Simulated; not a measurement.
# Ag8Sb4, LDA with spin-orbit coupling: a self-consistent calculation at fixed positions

Program: an electronic-structure code (development build), plane waves with its own PAW datasets. The cell is a known structure type with other elements put in, at an estimated volume. It was generated, and needn't be a real material.

## Input

Lengths are in Å, energies in eV and positions fractional. Keys for the starting density, mixing and convergence are left out.

```yaml
crystal:
  lattice:
    - [3.037762, 0.0, 7.220988]
    - [0.0, 4.343295, 0.0]
    - [-7.936451, 0.0, 0.0]
  atoms:
    - { symbol: Ag, position: [0.3714, 0.1496, 0.3524] }
    - { symbol: Ag, position: [0.1286, 0.6496, 0.1476] }
    - { symbol: Ag, position: [0.6286, 0.8504, 0.6476] }
    - { symbol: Ag, position: [0.8714, 0.3504, 0.8524] }
    - { symbol: Ag, position: [0.9967, 0.8404, 0.664] }
    - { symbol: Ag, position: [0.5033, 0.3404, 0.836] }
    - { symbol: Ag, position: [0.0033, 0.1596, 0.336] }
    - { symbol: Ag, position: [0.4967, 0.6596, 0.164] }
    - { symbol: Sb, position: [0.2425, 0.1601, 0.9713] }
    - { symbol: Sb, position: [0.2575, 0.6601, 0.5287] }
    - { symbol: Sb, position: [0.7575, 0.8399, 0.0287] }
    - { symbol: Sb, position: [0.7425, 0.3399, 0.4713] }
kpoints:
  mp_grid: { grid: [3, 4, 3], shift: [0.5, 0.5, 0.0] }
magnetization:
  noncollinear: true
  spin_orbit: true
scf:
  occupations: { method: fermi_dirac, width: 0.0351 }
hamiltonian:
  pseudopotentials: { kind: paw_fr }
  xc: lda
basis:
  ecutwfc: 420
```

## Result

- Free energy: -85034.7842 eV per cell, -7086.2320 eV per atom (its zero depends on the PAW datasets)
- Energy extrapolated to zero smearing: -85034.7730 eV per cell
- Valence electrons: 212
- k-points at the start of the run: 10
- Spin: spinor wavefunctions, with every site's spin moment under 0.01 μB

Electrons near each atom are the smooth valence density's integral over a sphere (radii in Å: Ag 1.40, Sb 1.40). The spheres may overlap, only waves up to 11 Å⁻¹ are summed, and the values aren't ionic charges.

| Atom | Electrons |
|---|---|
| Ag 1 | 18.18 |
| Ag 2 | 18.18 |
| Ag 3 | 18.18 |
| Ag 4 | 18.18 |
| Ag 5 | 18.09 |
| Ag 6 | 18.09 |
| Ag 7 | 18.09 |
| Ag 8 | 18.09 |
| Sb 9 | 13.15 |
| Sb 10 | 13.15 |
| Sb 11 | 13.15 |
| Sb 12 | 13.15 |

Long-wave Fourier components of the smooth valence density, as its integral over the cell times exp(-iG·r), in electrons:

| h k l | d, Å | Re | Im |
|---|---|---|---|
| 1 0 -1 | 6.568 | 27.3 | 0.00 |
| 1 0 1 | 4.362 | -32.7 | 0.00 |
| 0 1 1 | 3.735 | -14.5 | 0.00 |
| 0 1 -1 | 3.735 | -14.5 | 0.00 |
| 1 1 0 | 3.722 | 8.54 | 0.00 |
| 1 -1 0 | 3.722 | 8.54 | 0.00 |
| 0 0 2 | 3.658 | -4.51 | 0.00 |
| 1 1 -1 | 3.623 | 1.98 | 0.00 |
| 1 -1 -1 | 3.623 | -1.98 | 0.00 |
| 2 0 0 | 3.611 | 13.6 | 0.00 |
| 2 0 -2 | 3.284 | -11.7 | 0.00 |
| 1 1 1 | 3.078 | -25.5 | 0.00 |
| 1 -1 1 | 3.078 | 25.5 | 0.00 |
| 1 1 -2 | 2.916 | -33.2 | 0.00 |

This state isn't known to be the ground state.
